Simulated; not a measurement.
# LiCl, PBE with spin-orbit coupling: a self-consistent calculation at fixed positions

Program: an electronic-structure code (development build), plane waves with its own PAW datasets. The cell matches entry 1011314 of the Crystallography Open Database, at 0.980 times its volume per atom.

## Input

Lengths are in Å, energies in eV and positions fractional. Keys for the starting density, mixing and convergence are left out.

```yaml
crystal:
  lattice:
    - [0.0, 2.54779034, 2.54779034]
    - [2.54779034, 0.0, 2.54779034]
    - [2.54779034, 2.54779034, 0.0]
  atoms:
    - { symbol: Li, position: [0.0, 0.0, 0.0] }
    - { symbol: Cl, position: [0.5, 0.5, 0.5] }
kpoints:
  mp_grid: { grid: [6, 6, 6], shift: [0.0, 0.0, 0.0] }
magnetization:
  noncollinear: true
  spin_orbit: true
scf:
  occupations: { method: fermi_dirac, width: 0.0503 }
hamiltonian:
  pseudopotentials: { kind: paw_fr }
  xc: pbe
basis:
  ecutwfc: 420
```

## Result

- Free energy: -1287.8389 eV per cell, -643.9195 eV per atom (its zero depends on the PAW datasets)
- Energy extrapolated to zero smearing: -1287.8389 eV per cell
- Valence electrons: 10
- k-points at the start of the run: 16
- Spin: spinor wavefunctions, with every site's spin moment under 0.01 μB

Electrons near each atom are the smooth valence density's integral over a sphere (radii in Å: Li 1.40, Cl 1.28). The spheres may overlap, only waves up to 11 Å⁻¹ are summed, and the values aren't ionic charges.

| Atom | Electrons |
|---|---|
| Li 1 | 2.68 |
| Cl 2 | 6.28 |

Long-wave Fourier components of the smooth valence density, as its integral over the cell times exp(-iG·r), in electrons:

| h k l | d, Å | Re | Im |
|---|---|---|---|
| 0 0 1 | 2.942 | -1.65 | 0.00 |
| 0 1 0 | 2.942 | -1.65 | 0.00 |
| 1 0 0 | 2.942 | -1.65 | 0.00 |
| 1 1 1 | 2.942 | -1.65 | 0.00 |
| 0 1 1 | 2.548 | 4.36 | 0.00 |
| 1 0 1 | 2.548 | 4.36 | 0.00 |
| 1 1 0 | 2.548 | 4.36 | 0.00 |
| 0 1 -1 | 1.802 | 2.29 | 0.00 |
| 1 0 -1 | 1.802 | 2.29 | 0.00 |
| 1 1 2 | 1.802 | 2.29 | 0.00 |
| 1 2 1 | 1.802 | 2.29 | 0.00 |
| 1 -1 0 | 1.802 | 2.29 | 0.00 |
| 2 1 1 | 1.802 | 2.29 | 0.00 |
| 0 1 2 | 1.536 | 0.97 | 0.00 |

This state isn't known to be the ground state.
